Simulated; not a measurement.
# AlPO4, PBE: a self-consistent calculation at fixed positions

Program: an electronic-structure code (development build), plane waves with its own PAW datasets. The cell matches entry 1544552 of the Crystallography Open Database, at 0.983 times its volume per atom.

## Input

Lengths are in Å, energies in eV and positions fractional. Keys for the starting density, mixing and convergence are left out.

```yaml
crystal:
  lattice:
    - [3.8166, 0.0, 0.0]
    - [0.0, 2.492027, 0.0]
    - [0.182069, 0.0, 4.009369]
  atoms:
    - { symbol: Al, position: [0.0, 0.0, 0.0] }
    - { symbol: P, position: [0.5, 0.5, 0.5] }
    - { symbol: O, position: [0.69, 0.0, 0.33] }
    - { symbol: O, position: [0.31, 0.0, 0.67] }
    - { symbol: O, position: [0.774, 0.5, 0.814] }
    - { symbol: O, position: [0.226, 0.5, 0.186] }
kpoints:
  mp_grid: { grid: [5, 7, 5], shift: [0.5, 0.0, 0.5] }
magnetization:
  spin_polarized: false
scf:
  occupations: { method: methfessel_paxton, width: 0.2958 }
  lower_state_search: "off"
hamiltonian:
  pseudopotentials: { kind: paw }
  xc: pbe
total_charge: 1
basis:
  ecutwfc: 420
```

## Result

- Free energy: -3575.3182 eV per cell, -595.8864 eV per atom (its zero depends on the PAW datasets)
- Energy extrapolated to zero smearing: -3575.3186 eV per cell
- Valence electrons: 31
- k-points at the start of the run: 52
- Spin: not polarised

Electrons near each atom are the smooth valence density's integral over a sphere (radii in Å: Al 1.40, P 1.39, O 0.95). The spheres may overlap, only waves up to 11 Å⁻¹ are summed, and the values aren't ionic charges.

| Atom | Electrons |
|---|---|
| Al 1 | 6.79 |
| P 2 | 10.82 |
| O 3 | 6.19 |
| O 4 | 6.19 |
| O 5 | 5.99 |
| O 6 | 5.99 |

Long-wave Fourier components of the smooth valence density, as its integral over the cell times exp(-iG·r), in electrons:

| h k l | d, Å | Re | Im |
|---|---|---|---|
| 0 0 1 | 4.009 | -2.20 | 0.00 |
| 1 0 0 | 3.813 | -3.43 | 0.00 |
| 1 0 1 | 2.828 | 2.86 | 0.00 |
| 1 0 -1 | 2.702 | 4.41 | 0.00 |
| 0 1 0 | 2.492 | -0.60 | 0.00 |
| 0 1 1 | 2.116 | -5.30 | 0.00 |
| 0 1 -1 | 2.116 | -5.30 | 0.00 |
| 1 1 0 | 2.086 | -2.96 | 0.00 |
| 1 -1 0 | 2.086 | -2.96 | 0.00 |
| 0 0 2 | 2.005 | -7.25 | 0.00 |
| 2 0 0 | 1.906 | -9.52 | 0.00 |
| 1 1 1 | 1.870 | 10.1 | 0.00 |
| 1 -1 1 | 1.870 | 10.1 | 0.00 |
| 1 1 -1 | 1.832 | -9.07 | 0.00 |

This state isn't known to be the ground state.
